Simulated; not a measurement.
# Sb4CaBaO8, a composed functional: a self-consistent calculation at fixed positions

Program: an electronic-structure code (development build), plane waves with its own PAW datasets. The cell is a known structure type with other elements put in, at an estimated volume. It was generated, and needn't be a real material.

## Input

Lengths are in Å, energies in eV and positions fractional. Keys for the starting density, mixing and convergence are left out.

```yaml
crystal:
  lattice:
    - [0.0, 0.0, 5.56605]
    - [4.45063, -4.965551, 2.783025]
    - [4.45063, 4.965551, -2.783025]
  atoms:
    - { symbol: Sb, position: [0.6284, 0.1244, 0.4588] }
    - { symbol: Sb, position: [0.294, 0.8756, 0.5412] }
    - { symbol: Sb, position: [0.6284, 0.5412, 0.8756] }
    - { symbol: Sb, position: [0.294, 0.4588, 0.1244] }
    - { symbol: Ca, position: [0.9339, 0.5, 0.5] }
    - { symbol: Ba, position: [0.0, 0.0, 0.0] }
    - { symbol: O, position: [0.2746, 0.1245, 0.4633] }
    - { symbol: O, position: [0.9358, 0.8755, 0.5367] }
    - { symbol: O, position: [0.2746, 0.5367, 0.8755] }
    - { symbol: O, position: [0.9358, 0.4633, 0.1245] }
    - { symbol: O, position: [0.4086, 0.6704, 0.3296] }
    - { symbol: O, position: [0.7494, 0.3296, 0.6704] }
    - { symbol: O, position: [0.581, 0.1872, 0.1872] }
    - { symbol: O, position: [0.581, 0.8128, 0.8128] }
kpoints:
  mp_grid: { grid: [4, 3, 3], shift: [0.5, 0.0, 0.0] }
magnetization:
  spin_polarized: false
scf:
  occupations: { method: fermi_dirac }
  lower_state_search: "off"
hamiltonian:
  pseudopotentials: { kind: paw }
  xc: { exchange: r2scan, correlation: pbe }
basis:
  ecutwfc: 500
```

## Result

- Free energy: -38324.6620 eV per cell, -2737.4759 eV per atom (its zero depends on the PAW datasets)
- Energy extrapolated to zero smearing: -38324.6164 eV per cell
- Valence electrons: 128
- k-points at the start of the run: 12
- Spin: not polarised

Electrons near each atom are the smooth valence density's integral over a sphere (radii in Å: Sb 1.40, Ca 1.40, Ba 1.40, O 0.95). The spheres may overlap, only waves up to 11 Å⁻¹ are summed, and the values aren't ionic charges.

| Atom | Electrons |
|---|---|
| Sb 1 | 13.67 |
| Sb 2 | 13.67 |
| Sb 3 | 13.67 |
| Sb 4 | 13.67 |
| Ca 5 | 8.29 |
| Ba 6 | 7.30 |
| O 7 | 5.81 |
| O 8 | 5.81 |
| O 9 | 5.81 |
| O 10 | 5.81 |
| O 11 | 5.82 |
| O 12 | 5.82 |
| O 13 | 5.76 |
| O 14 | 5.76 |

Long-wave Fourier components of the smooth valence density, as its integral over the cell times exp(-iG·r), in electrons:

| h k l | d, Å | Re | Im |
|---|---|---|---|
| 0 0 1 | 6.628 | -11.7 | 0.00 |
| 0 1 0 | 6.628 | -11.7 | 0.00 |
| 0 1 -1 | 4.966 | -16.5 | 0.00 |
| 1 0 0 | 4.855 | -15.4 | -1.27 |
| 1 1 -1 | 4.855 | -15.4 | -1.26 |
| 1 0 -1 | 4.719 | 12.0 | 0.41 |
| 1 1 0 | 4.719 | 12.0 | 0.41 |
| 0 1 1 | 4.451 | -41.2 | 0.00 |
| 1 0 1 | 3.421 | -12.0 | -0.99 |
| 1 1 -2 | 3.421 | -12.0 | -0.99 |
| 1 2 -1 | 3.421 | -12.0 | -0.99 |
| 1 -1 0 | 3.421 | -12.0 | -0.99 |
| 0 0 2 | 3.314 | 23.2 | 0.00 |
| 0 2 0 | 3.314 | 23.2 | 0.00 |

This state isn't known to be the ground state.
